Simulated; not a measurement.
# O3LaI, PBE0: a self-consistent calculation at fixed positions

Program: an electronic-structure code (development build), plane waves with its own PAW datasets. The cell is a known structure type with other elements put in, at an estimated volume. It was generated, and needn't be a real material.

## Input

Lengths are in Å, energies in eV and positions fractional. Keys for the starting density, mixing and convergence are left out.

```yaml
crystal:
  lattice:
    - [4.496837, 0.0, 0.0]
    - [0.0, 4.496837, 0.0]
    - [0.0, 0.0, 4.496837]
  atoms:
    - { symbol: O, position: [0.5, 0.5, 0.0] }
    - { symbol: O, position: [0.0, 0.5, 0.5] }
    - { symbol: O, position: [0.5, 0.0, 0.5] }
    - { symbol: La, position: [0.0, 0.0, 0.0] }
    - { symbol: I, position: [0.5, 0.5, 0.5] }
kpoints:
  mp_grid: { grid: [2, 2, 2], shift: [0, 0, 0] }
magnetization:
  spin_polarized: false
scf:
  occupations: { method: methfessel_paxton, width: 0.0331 }
hamiltonian:
  pseudopotentials: { kind: paw }
  xc: pbe0
basis:
  ecutwfc: 420
```

## Result

The hybrid ran on the mesh above. Its free energy and density were then corrected to a 4×4×4 mesh, by adding the change that a PBE run showed between the two meshes.

- Free energy: -15467.3009 eV per cell, -3093.4602 eV per atom (its zero depends on the PAW datasets)
- Valence electrons: 46
- k-points at the start of the run: 4
- Spin: not polarised

Electrons near each atom are the smooth valence density's integral over a sphere (radii in Å: O 0.95, La 1.40, I 1.40). The spheres may overlap, only waves up to 11 Å⁻¹ are summed, and the values aren't ionic charges.

| Atom | Electrons |
|---|---|
| O 1 | 5.56 |
| O 2 | 5.56 |
| O 3 | 5.56 |
| La 4 | 7.84 |
| I 5 | 15.06 |

Long-wave Fourier components of the smooth valence density, as its integral over the cell times exp(-iG·r), in electrons:

| h k l | d, Å | Re | Im |
|---|---|---|---|
| 0 0 1 | 4.497 | -12.0 | 0.00 |
| 0 1 0 | 4.497 | -12.0 | 0.00 |
| 1 0 0 | 4.497 | -12.0 | 0.00 |
| 0 1 1 | 3.180 | 10.0 | 0.00 |
| 0 1 -1 | 3.180 | 10.0 | 0.00 |
| 1 0 1 | 3.180 | 10.0 | 0.00 |
| 1 0 -1 | 3.180 | 10.0 | 0.00 |
| 1 1 0 | 3.180 | 10.0 | 0.00 |
| 1 -1 0 | 3.180 | 10.0 | 0.00 |
| 1 1 1 | 2.596 | 6.40 | 0.00 |
| 1 1 -1 | 2.596 | 6.40 | 0.00 |
| 1 -1 1 | 2.596 | 6.40 | 0.00 |
| 1 -1 -1 | 2.596 | 6.40 | 0.00 |
| 0 0 2 | 2.248 | 20.0 | 0.00 |

This state isn't known to be the ground state.
